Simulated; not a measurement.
# ReNiF6Sr2, a composed functional: a self-consistent calculation at fixed positions

Program: an electronic-structure code (development build), plane waves with its own PAW datasets. The cell is a slab in vacuum. It was generated, and needn't be a real material.

## Input

Lengths are in Å, energies in eV and positions fractional. Keys for the starting density, mixing and convergence are left out.

```yaml
crystal:
  lattice:
    - [14.813336, 0.0, 0.0]
    - [1.105162, 5.599319, 0.0]
    - [0.0, 0.0, 14.072094]
  atoms:
    - { symbol: Re, position: [0.339338, 0.323732, 0.088918], spin: 2.0 }
    - { symbol: Ni, position: [0.13066, 0.944845, 0.045194], spin: 2.0 }
    - { symbol: F, position: [0.272257, 0.08146, 0.069596] }
    - { symbol: F, position: [0.044184, 0.272291, 0.026207] }
    - { symbol: F, position: [0.023498, 0.737722, 0.005771] }
    - { symbol: F, position: [0.220784, 0.640887, 0.072511] }
    - { symbol: F, position: [0.743486, 0.154524, 0.069107] }
    - { symbol: F, position: [0.556295, 0.686822, 0.014007] }
    - { symbol: Sr, position: [0.725425, 0.67652, 0.068404] }
    - { symbol: Sr, position: [0.558572, 0.187946, 0.025409] }
kpoints:
  mp_grid: { grid: [2, 3, 1], shift: [0.5, 0.5, 0.0] }
magnetization:
  spin_polarized: true
scf:
  occupations: { method: fermi_dirac }
hamiltonian:
  pseudopotentials: { kind: paw }
  xc: { exchange: r2scan, correlation: pbe }
basis:
  ecutwfc: 500
```

## Result

- Free energy: -28685.2497 eV per cell, -2868.5250 eV per atom (its zero depends on the PAW datasets)
- Energy extrapolated to zero smearing: -28685.2063 eV per cell
- Valence electrons: 95
- k-points at the start of the run: 3
- Spin: collinear
- Total spin moment of the cell: about 3.0 μB

Electrons near each atom are the smooth valence density's integral over a sphere (radii in Å: Re 1.40, Ni 1.38, F 0.96, Sr 1.40). The spheres may overlap, only waves up to 11 Å⁻¹ are summed, and the values aren't ionic charges. The spin moments are the program's own, from other spheres that don't overlap.

| Atom | Electrons | Spin moment, μB |
|---|---|---|
| Re 1 | 13.28 | 1.72 |
| Ni 2 | 16.76 | -1.65 |
| F 3 | 6.78 | 0.10 |
| F 4 | 6.64 | -0.11 |
| F 5 | 6.63 | -0.13 |
| F 6 | 6.72 | 0.04 |
| F 7 | 6.68 | 0.00 |
| F 8 | 6.69 | 0.00 |
| Sr 9 | 7.86 | 0.04 |
| Sr 10 | 7.92 | 0.02 |

Long-wave Fourier components of the smooth valence density, as its integral over the cell times exp(-iG·r), in electrons:

| h k l | d, Å | Re | Im |
|---|---|---|---|
| 1 0 0 | 14.533 | 1.60 | -20.1 |
| 0 0 1 | 14.072 | 86.9 | -29.0 |
| 1 0 1 | 10.110 | -5.93 | -15.9 |
| 1 0 -1 | 10.110 | 11.5 | -19.7 |
| 2 0 0 | 7.266 | -9.91 | -23.9 |
| 0 0 2 | 7.036 | 66.2 | -49.3 |
| 2 0 1 | 6.457 | -8.48 | -12.2 |
| 2 0 -1 | 6.457 | -4.48 | -36.2 |
| 1 0 2 | 6.333 | -9.34 | -9.62 |
| 1 0 -2 | 6.333 | 20.2 | -13.6 |
| 1 1 0 | 5.601 | 5.62 | 4.17 |
| 0 1 0 | 5.599 | 10.6 | -3.21 |
| 1 1 1 | 5.204 | 9.42 | 2.33 |
| 1 1 -1 | 5.204 | 2.89 | 2.87 |

This state isn't known to be the ground state.
